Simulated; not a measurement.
# BrI2NLi6Be, r2SCAN: a self-consistent calculation at fixed positions

Program: an electronic-structure code (development build), plane waves with its own PAW datasets. The cell is a crystal's, with a point defect. It was generated, and needn't be a real material.

## Input

Lengths are in Å, energies in eV and positions fractional. Keys for the starting density, mixing and convergence are left out.

```yaml
crystal:
  lattice:
    - [-0.00185, 4.706838, 4.725315]
    - [4.734292, 0.034611, 4.688854]
    - [4.731162, 4.667247, 0.037742]
  atoms:
    - { symbol: Br, position: [0.979296, 0.000332, 0.006116] }
    - { symbol: I, position: [0.753741, 0.761575, 0.754453] }
    - { symbol: I, position: [0.263593, 0.246267, 0.249224] }
    - { symbol: "N", position: [0.509508, 0.515971, 0.487883] }
    - { symbol: Li, position: [0.672608, 0.316411, 0.682337] }
    - { symbol: Li, position: [0.675629, 0.314931, 0.32761] }
    - { symbol: Li, position: [0.319164, 0.686519, 0.30882] }
    - { symbol: Li, position: [0.326943, 0.68117, 0.666853] }
    - { symbol: Li, position: [0.698054, 0.66953, 0.315316] }
    - { symbol: Li, position: [0.328017, 0.333019, 0.673431] }
    - { symbol: Be, position: [0.996611, 0.564534, 0.442295] }
kpoints:
  mp_grid: { grid: [4, 4, 4], shift: [0.0, 0.5, 0.0] }
magnetization:
  spin_polarized: false
scf:
  occupations: { method: fermi_dirac, width: 0.0411 }
  lower_state_search: "off"
hamiltonian:
  pseudopotentials: { kind: paw }
  xc: r2scan
basis:
  ecutwfc: 500
```

## Result

- Free energy: -19560.9915 eV per cell, -1778.2720 eV per atom (its zero depends on the PAW datasets)
- Energy extrapolated to zero smearing: -19560.9808 eV per cell
- Valence electrons: 66
- k-points at the start of the run: 32
- Spin: not polarised

Electrons near each atom are the smooth valence density's integral over a sphere (radii in Å: Br 1.40, I 1.40, N 1.02, Li 1.40, Be 1.31). The spheres may overlap, only waves up to 11 Å⁻¹ are summed, and the values aren't ionic charges.

| Atom | Electrons |
|---|---|
| Br 1 | 6.07 |
| I 2 | 15.12 |
| I 3 | 15.11 |
| N 4 | 5.20 |
| Li 5 | 3.65 |
| Li 6 | 3.41 |
| Li 7 | 3.57 |
| Li 8 | 3.70 |
| Li 9 | 4.01 |
| Li 10 | 3.56 |
| Be 11 | 1.74 |

Long-wave Fourier components of the smooth valence density, as its integral over the cell times exp(-iG·r), in electrons:

| h k l | d, Å | Re | Im |
|---|---|---|---|
| 1 0 0 | 5.454 | -5.27 | 1.19 |
| 1 1 1 | 5.451 | -5.45 | 0.94 |
| 0 1 0 | 5.397 | -5.66 | 1.03 |
| 0 0 1 | 5.392 | -6.63 | -1.27 |
| 0 1 1 | 4.734 | -9.33 | 0.72 |
| 1 1 0 | 4.688 | -12.0 | 2.79 |
| 1 0 1 | 4.669 | -12.2 | 1.55 |
| 2 1 1 | 3.335 | 28.8 | -2.82 |
| 1 2 1 | 3.331 | 28.0 | -2.50 |
| 1 0 -1 | 3.330 | 28.1 | -0.33 |
| 1 -1 0 | 3.326 | 27.8 | -0.63 |
| 1 1 2 | 3.322 | 27.9 | -2.67 |
| 0 1 -1 | 3.282 | 28.9 | -1.23 |
| 1 -1 -1 | 2.853 | 1.91 | 0.53 |

This state isn't known to be the ground state.
